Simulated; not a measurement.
# SbP2O7BCs, a composed functional: a self-consistent calculation at fixed positions

Program: an electronic-structure code (development build), plane waves with its own PAW datasets. The cell is a crystal's, with a point defect. It was generated, and needn't be a real material.

## Input

Lengths are in Å, energies in eV and positions fractional. Keys for the starting density, mixing and convergence are left out.

```yaml
crystal:
  lattice:
    - [4.848739, 0.002441, -0.022396]
    - [-2.422255, 4.219966, 0.021057]
    - [-0.042828, 0.021769, 9.278721]
  atoms:
    - { symbol: Sb, position: [0.998511, 0.992636, 0.494842] }
    - { symbol: P, position: [0.334831, 0.666938, 0.690118] }
    - { symbol: P, position: [0.670168, 0.341768, 0.313075] }
    - { symbol: O, position: [0.333168, 0.667877, 0.847862] }
    - { symbol: O, position: [0.656691, 0.333626, 0.152201] }
    - { symbol: B, position: [0.349159, 0.058242, 0.374284] }
    - { symbol: O, position: [0.942104, 0.296878, 0.377736] }
    - { symbol: O, position: [0.715141, 0.66296, 0.375503] }
    - { symbol: O, position: [0.662516, 0.957282, 0.626502] }
    - { symbol: O, position: [0.068493, 0.703529, 0.627288] }
    - { symbol: O, position: [0.293578, 0.351881, 0.626973] }
    - { symbol: Cs, position: [0.004134, 0.007557, 0.000178] }
kpoints:
  mp_grid: { grid: [4, 4, 2], shift: [0.5, 0.0, 0.5] }
magnetization:
  spin_polarized: false
scf:
  occupations: { method: fermi_dirac }
  lower_state_search: "off"
hamiltonian:
  pseudopotentials: { kind: paw }
  xc: { exchange: rpbe, correlation: lda }
basis:
  ecutwfc: 420
```

## Result

- Free energy: -18040.9924 eV per cell, -1503.4160 eV per atom (its zero depends on the PAW datasets)
- Energy extrapolated to zero smearing: -18040.9233 eV per cell
- Valence electrons: 79
- k-points at the start of the run: 16
- Spin: not polarised

Electrons near each atom are the smooth valence density's integral over a sphere (radii in Å: Sb 1.40, P 1.39, O 0.95, B 1.15, Cs 1.40). The spheres may overlap, only waves up to 11 Å⁻¹ are summed, and the values aren't ionic charges.

| Atom | Electrons |
|---|---|
| Sb 1 | 14.14 |
| P 2 | 9.83 |
| P 3 | 9.08 |
| O 4 | 5.96 |
| O 5 | 5.89 |
| B 6 | 3.39 |
| O 7 | 5.99 |
| O 8 | 6.01 |
| O 9 | 5.91 |
| O 10 | 6.04 |
| O 11 | 5.97 |
| Cs 12 | 6.72 |

Long-wave Fourier components of the smooth valence density, as its integral over the cell times exp(-iG·r), in electrons:

| h k l | d, Å | Re | Im |
|---|---|---|---|
| 0 0 1 | 9.278 | -25.0 | 2.05 |
| 0 0 2 | 4.639 | 8.73 | -2.28 |
| 0 1 0 | 4.221 | 5.76 | 1.17 |
| 1 0 0 | 4.206 | 10.6 | 2.32 |
| 1 -1 0 | 4.203 | 9.34 | 2.84 |
| 0 1 1 | 3.849 | -19.8 | 0.49 |
| 1 -1 -1 | 3.843 | 4.36 | -0.33 |
| 1 0 -1 | 3.839 | -26.8 | -0.81 |
| 0 1 -1 | 3.835 | 6.96 | -2.76 |
| 1 0 1 | 3.823 | 6.22 | -3.51 |
| 1 -1 1 | 3.813 | -21.5 | -3.45 |
| 1 -1 -2 | 3.131 | 18.6 | -1.67 |
| 0 1 2 | 3.130 | 12.2 | -2.02 |
| 1 0 -2 | 3.125 | 17.1 | -2.53 |

This state isn't known to be the ground state.
